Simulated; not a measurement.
# SnNi3N, a composed functional: a self-consistent calculation at fixed positions

Program: an electronic-structure code (development build), plane waves with its own PAW datasets. The cell is a known structure type with other elements put in, at an estimated volume. It was generated, and needn't be a real material.

## Input

Lengths are in Å, energies in eV and positions fractional. Keys for the starting density, mixing and convergence are left out.

```yaml
crystal:
  lattice:
    - [3.90130436, 0.0, 0.0]
    - [0.0, 3.90130436, 0.0]
    - [0.0, 0.0, 3.90130436]
  atoms:
    - { symbol: Sn, position: [0.0, 0.0, 0.0] }
    - { symbol: Ni, position: [0.0, 0.5, 0.5], spin: 2.0 }
    - { symbol: Ni, position: [0.5, 0.0, 0.5], spin: 2.0 }
    - { symbol: Ni, position: [0.5, 0.5, 0.0], spin: 2.0 }
    - { symbol: "N", position: [0.5, 0.5, 0.5] }
kpoints:
  mp_grid: { grid: [3, 3, 3], shift: [0, 0, 0] }
magnetization:
  spin_polarized: true
scf:
  occupations: { method: gaussian, width: 0.0355 }
hamiltonian:
  pseudopotentials: { kind: paw }
  xc:
    exchange: pbe
    correlation: pbe
    exx: { coeff: 0.207, omega: 0.202 }
basis:
  ecutwfc: 420
```

## Result

The hybrid ran on the mesh above. Its free energy and density were then corrected to a 5×5×5 mesh, by adding the change that a PBE run showed between the two meshes.

- Free energy: -23925.9173 eV per cell, -4785.1835 eV per atom (its zero depends on the PAW datasets)
- Valence electrons: 73
- Spin: collinear
- Total spin moment of the cell: about 0.1 μB

Electrons near each atom are the smooth valence density's integral over a sphere (radii in Å: Sn 1.40, Ni 1.38, N 1.02). The spheres may overlap, only waves up to 11 Å⁻¹ are summed, and the values aren't ionic charges. The spin moments are the program's own, from other spheres that don't overlap.

| Atom | Electrons | Spin moment, μB |
|---|---|---|
| Sn 1 | 12.33 | 0.01 |
| Ni 2 | 18.08 | 0.03 |
| Ni 3 | 18.08 | 0.03 |
| Ni 4 | 18.08 | 0.03 |
| N 5 | 5.01 | 0.00 |

Long-wave Fourier components of the smooth valence density, as its integral over the cell times exp(-iG·r), in electrons:

| h k l | d, Å | Re | Im |
|---|---|---|---|
| 0 0 1 | 3.901 | -9.20 | 0.00 |
| 0 1 0 | 3.901 | -9.20 | 0.00 |
| 1 0 0 | 3.901 | -9.20 | 0.00 |
| 0 1 1 | 2.759 | -2.50 | 0.00 |
| 0 1 -1 | 2.759 | -2.50 | 0.00 |
| 1 0 1 | 2.759 | -2.50 | 0.00 |
| 1 0 -1 | 2.759 | -2.50 | 0.00 |
| 1 1 0 | 2.759 | -2.50 | 0.00 |
| 1 -1 0 | 2.759 | -2.50 | 0.00 |
| 1 1 1 | 2.252 | 38.2 | 0.00 |
| 1 1 -1 | 2.252 | 38.2 | 0.00 |
| 1 -1 1 | 2.252 | 38.2 | 0.00 |
| 1 -1 -1 | 2.252 | 38.2 | 0.00 |
| 0 0 2 | 1.951 | 37.9 | 0.00 |

This state isn't known to be the ground state.
